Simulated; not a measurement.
# PdCoF2, revPBE0: a self-consistent calculation at fixed positions

Program: an electronic-structure code (development build), plane waves with its own PAW datasets. The cell is a known structure type with other elements put in, then strained and with its atoms displaced. It was generated, and needn't be a real material.

## Input

Lengths are in Å, energies in eV and positions fractional. Keys for the starting density, mixing and convergence are left out.

```yaml
crystal:
  lattice:
    - [1.525478, 2.623082, -0.022644]
    - [-1.483332, 2.598749, -0.015538]
    - [-0.028936, -1.786791, 6.298914]
  atoms:
    - { symbol: Pd, position: [0.943326, 0.010977, 0.971705], spin: 1.0 }
    - { symbol: Co, position: [0.53523, 0.407395, 0.530979], spin: 3.0 }
    - { symbol: F, position: [0.093516, 0.105595, 0.316233] }
    - { symbol: F, position: [0.82634, 0.876779, 0.636557] }
kpoints:
  mp_grid: { grid: [7, 7, 3], shift: [0, 0, 0] }
magnetization:
  spin_polarized: true
scf:
  occupations: { method: fermi_dirac, width: 0.0542 }
hamiltonian:
  pseudopotentials: { kind: paw }
  xc: revpbe0
basis:
  ecutwfc: 420
```

## Result

- Free energy: -13722.2475 eV per cell, -3430.5619 eV per atom (its zero depends on the PAW datasets)
- Energy extrapolated to zero smearing: -13722.2468 eV per cell
- Valence electrons: 49
- k-points at the start of the run: 74
- Spin: collinear
- Total spin moment of the cell: about 3.2 μB

Electrons near each atom are the smooth valence density's integral over a sphere (radii in Å: Pd 1.40, Co 1.39, F 0.96). The spheres may overlap, only waves up to 11 Å⁻¹ are summed, and the values aren't ionic charges. The spin moments are the program's own, from other spheres that don't overlap.

| Atom | Electrons | Spin moment, μB |
|---|---|---|
| Pd 1 | 17.14 | 0.48 |
| Co 2 | 17.63 | 2.15 |
| F 3 | 6.77 | 0.08 |
| F 4 | 7.02 | 0.13 |

Long-wave Fourier components of the smooth valence density, as its integral over the cell times exp(-iG·r), in electrons:

| h k l | d, Å | Re | Im |
|---|---|---|---|
| 0 0 1 | 6.286 | -6.26 | 4.77 |
| 0 0 2 | 3.143 | 18.7 | -1.86 |
| 1 0 0 | 2.596 | 4.74 | 7.79 |
| 1 1 -1 | 2.591 | 8.57 | -3.69 |
| 0 1 0 | 2.563 | 7.89 | -6.63 |
| 1 0 -1 | 2.536 | 23.9 | 1.76 |
| 1 1 0 | 2.506 | 20.2 | 6.81 |
| 0 1 -1 | 2.498 | 19.1 | 5.45 |
| 1 1 -2 | 2.298 | 8.48 | 6.66 |
| 1 0 1 | 2.283 | 9.19 | -3.33 |
| 0 1 1 | 2.266 | 10.2 | 3.24 |
| 1 0 -2 | 2.166 | -10.1 | -1.37 |
| 0 1 -2 | 2.138 | -5.90 | -10.0 |
| 1 1 1 | 2.132 | -9.24 | -1.17 |

This state isn't known to be the ground state. A hybrid can settle in a wrong state on a partly filled d or f shell, so these values are doubtful.
